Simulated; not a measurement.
# As2PrClO4, PBE +U: a self-consistent calculation at fixed positions

Program: an electronic-structure code (development build), plane waves with its own PAW datasets. The cell is a known structure type with other elements put in, at an estimated volume. It was generated, and needn't be a real material.

## Input

Lengths are in Å, energies in eV and positions fractional. Keys for the starting density, mixing and convergence are left out.

```yaml
crystal:
  lattice:
    - [3.720991, 0.0, 0.0]
    - [0.0, 3.720991, 0.0]
    - [0.0, 0.0, 8.723421]
  atoms:
    - { symbol: As, position: [0.5, 0.5, 0.7234] }
    - { symbol: As, position: [0.5, 0.5, 0.2766] }
    - { symbol: Pr, position: [0.0, 0.0, 0.0], spin: 2.0 }
    - { symbol: Cl, position: [0.0, 0.0, 0.5] }
    - { symbol: O, position: [0.5, 0.0, 0.84] }
    - { symbol: O, position: [0.0, 0.5, 0.84] }
    - { symbol: O, position: [0.5, 0.0, 0.16] }
    - { symbol: O, position: [0.0, 0.5, 0.16] }
kpoints:
  mp_grid: { grid: [5, 5, 2], shift: [0.0, 0.0, 0.0] }
magnetization:
  spin_polarized: true
scf:
  occupations: { method: fermi_dirac, width: 0.019 }
hamiltonian:
  pseudopotentials: { kind: paw }
  xc: pbe
  hubbard:
    projectors: all-electron-ortho-atomic
    sites:
      - { species: Pr, l: f, u_eff: 5.25 }
      - { species: O, l: p, u_eff: 0.0 }
    v: [{ species: [Pr, O], l: [f, p], v: 1.35, r_cut: 2.791 }]
basis:
  ecutwfc: 420
```

## Result

- Free energy: -19998.0891 eV per cell, -2499.7611 eV per atom (its zero depends on the PAW datasets)
- Energy extrapolated to zero smearing: -19998.0883 eV per cell
- Valence electrons: 74
- k-points at the start of the run: 26 (the crystal's symmetry wasn't imposed)
- Spin: collinear
- Total spin moment of the cell: about 1.9 μB

Electrons near each atom are the smooth valence density's integral over a sphere (radii in Å: As 1.40, Pr 1.40, Cl 1.28, O 0.95). The spheres may overlap, only waves up to 11 Å⁻¹ are summed, and the values aren't ionic charges. The spin moments are the program's own, from other spheres that don't overlap.

| Atom | Electrons | Spin moment, μB |
|---|---|---|
| As 1 | 13.70 | 0.01 |
| As 2 | 13.70 | 0.01 |
| Pr 3 | 10.72 | 1.84 |
| Cl 4 | 6.13 | 0.00 |
| O 5 | 5.69 | -0.01 |
| O 6 | 5.69 | -0.01 |
| O 7 | 5.69 | -0.01 |
| O 8 | 5.69 | -0.01 |

Long-wave Fourier components of the smooth valence density, as its integral over the cell times exp(-iG·r), in electrons:

| h k l | d, Å | Re | Im |
|---|---|---|---|
| 0 0 1 | 8.723 | 12.8 | 0.00 |
| 0 0 2 | 4.362 | -17.9 | 0.00 |
| 0 1 0 | 3.721 | -10.1 | 0.00 |
| 1 0 0 | 3.721 | -10.1 | 0.00 |
| 0 1 1 | 3.423 | 6.25 | 0.00 |
| 0 1 -1 | 3.423 | 6.25 | 0.00 |
| 1 0 1 | 3.423 | 6.25 | 0.00 |
| 1 0 -1 | 3.423 | 6.25 | 0.00 |
| 0 0 3 | 2.908 | -6.10 | 0.00 |
| 0 1 2 | 2.831 | 26.3 | 0.00 |
| 0 1 -2 | 2.831 | 26.3 | 0.00 |
| 1 0 2 | 2.831 | 26.3 | 0.00 |
| 1 0 -2 | 2.831 | 26.3 | 0.00 |
| 1 1 0 | 2.631 | 9.10 | 0.00 |

This state isn't known to be the ground state. An open f shell has many self-consistent states, and a run often ends in a higher one.
